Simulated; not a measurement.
# CdMgC2F6, PBE: a self-consistent calculation at fixed positions

Program: an electronic-structure code (development build), plane waves with its own PAW datasets. The cell is a known structure type with other elements put in, then strained and with its atoms displaced. It was generated, and needn't be a real material.

## Input

Lengths are in Å, energies in eV and positions fractional. Keys for the starting density, mixing and convergence are left out.

```yaml
crystal:
  lattice:
    - [2.51484, 4.421397, -0.025779]
    - [-2.548705, 4.440949, -0.003437]
    - [-0.013097, -2.972525, 5.586385]
  atoms:
    - { symbol: Cd, position: [0.988637, 0.017964, 0.006733] }
    - { symbol: Mg, position: [0.500066, 0.517601, 0.496474] }
    - { symbol: C, position: [0.243147, 0.25587, 0.735301] }
    - { symbol: C, position: [0.746518, 0.759267, 0.27584] }
    - { symbol: F, position: [0.775976, 0.753165, 0.840073] }
    - { symbol: F, position: [0.325709, 0.760842, 0.844267] }
    - { symbol: F, position: [0.760778, 0.312633, 0.838809] }
    - { symbol: F, position: [0.248242, 0.229101, 0.158265] }
    - { symbol: F, position: [0.698883, 0.235812, 0.164551] }
    - { symbol: F, position: [0.234791, 0.696924, 0.166661] }
kpoints:
  mp_grid: { grid: [4, 4, 3], shift: [0.5, 0.0, 0.0] }
magnetization:
  spin_polarized: false
scf:
  occupations: { method: fermi_dirac }
  lower_state_search: "off"
hamiltonian:
  pseudopotentials: { kind: paw }
  xc: pbe
basis:
  ecutwfc: 420
```

## Result

- Free energy: -15507.4835 eV per cell, -1550.7484 eV per atom (its zero depends on the PAW datasets)
- Energy extrapolated to zero smearing: -15507.2868 eV per cell
- Valence electrons: 80
- k-points at the start of the run: 24
- Spin: not polarised

Electrons near each atom are the smooth valence density's integral over a sphere (radii in Å: Cd 1.40, Mg 1.40, C 1.06, F 0.96). The spheres may overlap, only waves up to 11 Å⁻¹ are summed, and the values aren't ionic charges.

| Atom | Electrons |
|---|---|
| Cd 1 | 20.99 |
| Mg 2 | 8.63 |
| C 3 | 2.80 |
| C 4 | 2.81 |
| F 5 | 6.73 |
| F 6 | 6.68 |
| F 7 | 6.76 |
| F 8 | 6.74 |
| F 9 | 6.82 |
| F 10 | 6.73 |

Long-wave Fourier components of the smooth valence density, as its integral over the cell times exp(-iG·r), in electrons:

| h k l | d, Å | Re | Im |
|---|---|---|---|
| 0 0 1 | 5.576 | 28.9 | -1.17 |
| 1 1 -1 | 4.290 | 6.05 | 1.17 |
| 0 1 0 | 4.270 | 5.53 | -0.70 |
| 1 0 0 | 4.228 | 5.30 | 1.44 |
| 1 1 0 | 3.905 | 27.5 | -2.07 |
| 1 0 -1 | 3.899 | 27.4 | 1.26 |
| 0 1 -1 | 3.895 | 27.2 | -0.94 |
| 1 1 -2 | 3.052 | 12.9 | -0.56 |
| 0 1 1 | 3.042 | 13.5 | -3.73 |
| 1 0 1 | 3.009 | 13.0 | 0.51 |
| 0 0 2 | 2.788 | 2.02 | -0.15 |
| 1 0 -2 | 2.673 | 17.0 | 2.12 |
| 1 1 1 | 2.662 | 16.5 | -1.45 |
| 0 1 -2 | 2.660 | 17.6 | 1.62 |

This state isn't known to be the ground state.
